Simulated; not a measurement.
# S6P2Ag2, HSE06: a self-consistent calculation at fixed positions

Program: an electronic-structure code (development build), plane waves with its own PAW datasets. The cell matches entry 2105351 of the Crystallography Open Database, at 0.971 times its volume per atom.

## Input

Lengths are in Å, energies in eV and positions fractional. Keys for the starting density, mixing and convergence are left out.

```yaml
crystal:
  lattice:
    - [5.551093, 3.465348, 0.0]
    - [5.551093, -3.465348, 0.0]
    - [1.554673, -3.465348, -5.33516]
  atoms:
    - { symbol: S, position: [0.1818, 0.1349, 0.0469] }
    - { symbol: S, position: [0.8182, 0.8651, 0.9531] }
    - { symbol: P, position: [0.3455, 0.937, 0.4085] }
    - { symbol: P, position: [0.6545, 0.063, 0.5915] }
    - { symbol: S, position: [0.279, 0.221, 0.5] }
    - { symbol: S, position: [0.721, 0.779, 0.5] }
    - { symbol: S, position: [0.2905, 0.6485, 0.642] }
    - { symbol: S, position: [0.7095, 0.3515, 0.358] }
    - { symbol: Ag, position: [0.2715, 0.7285, 0.0] }
    - { symbol: Ag, position: [0.7285, 0.2715, 0.0] }
kpoints:
  mp_grid: { grid: [2, 2, 2], shift: [0, 0, 0] }
magnetization:
  spin_polarized: false
scf:
  occupations: { method: fermi_dirac }
hamiltonian:
  pseudopotentials: { kind: paw }
  xc: hse06
basis:
  ecutwfc: 420
```

## Result

The hybrid ran on the mesh above. Its free energy and density were then corrected to a 4×4×4 mesh, by adding the change that a PBE run showed between the two meshes.

- Free energy: -22117.1683 eV per cell, -2211.7168 eV per atom (its zero depends on the PAW datasets)
- Valence electrons: 84
- k-points at the start of the run: 6
- Spin: not polarised

Electrons near each atom are the smooth valence density's integral over a sphere (radii in Å: S 1.32, P 1.39, Ag 1.40). The spheres may overlap, only waves up to 11 Å⁻¹ are summed, and the values aren't ionic charges.

| Atom | Electrons |
|---|---|
| S 1 | 5.54 |
| S 2 | 5.54 |
| P 3 | 5.70 |
| P 4 | 5.70 |
| S 5 | 5.55 |
| S 6 | 5.55 |
| S 7 | 5.52 |
| S 8 | 5.52 |
| Ag 9 | 17.99 |
| Ag 10 | 17.99 |

Long-wave Fourier components of the smooth valence density, as the integral over the cell of the density times exp(-iG·r), in electrons:

| h k l | d, Å | Re | Im |
|---|---|---|---|
| 0 1 1 | 5.465 | -8.59 | 0.00 |
| 1 0 0 | 5.465 | -8.59 | 0.00 |
| 0 0 1 | 5.335 | 21.2 | 0.00 |
| 1 1 0 | 5.329 | 27.3 | 0.00 |
| 0 1 0 | 4.804 | 3.76 | 0.00 |
| 1 0 -1 | 4.804 | 3.76 | 0.00 |
| 1 1 1 | 4.443 | 24.5 | 0.00 |
| 1 -1 -1 | 3.465 | -15.5 | 0.00 |
| 1 1 -1 | 3.333 | 33.2 | 0.00 |
| 0 1 2 | 3.263 | 3.68 | 0.00 |
| 1 0 1 | 3.263 | 3.68 | 0.00 |
| 1 2 1 | 3.261 | -10.4 | 0.00 |
| 2 1 0 | 3.261 | -10.4 | 0.00 |
| 1 -1 0 | 2.906 | -20.4 | 0.00 |

This state isn't known to be the ground state.
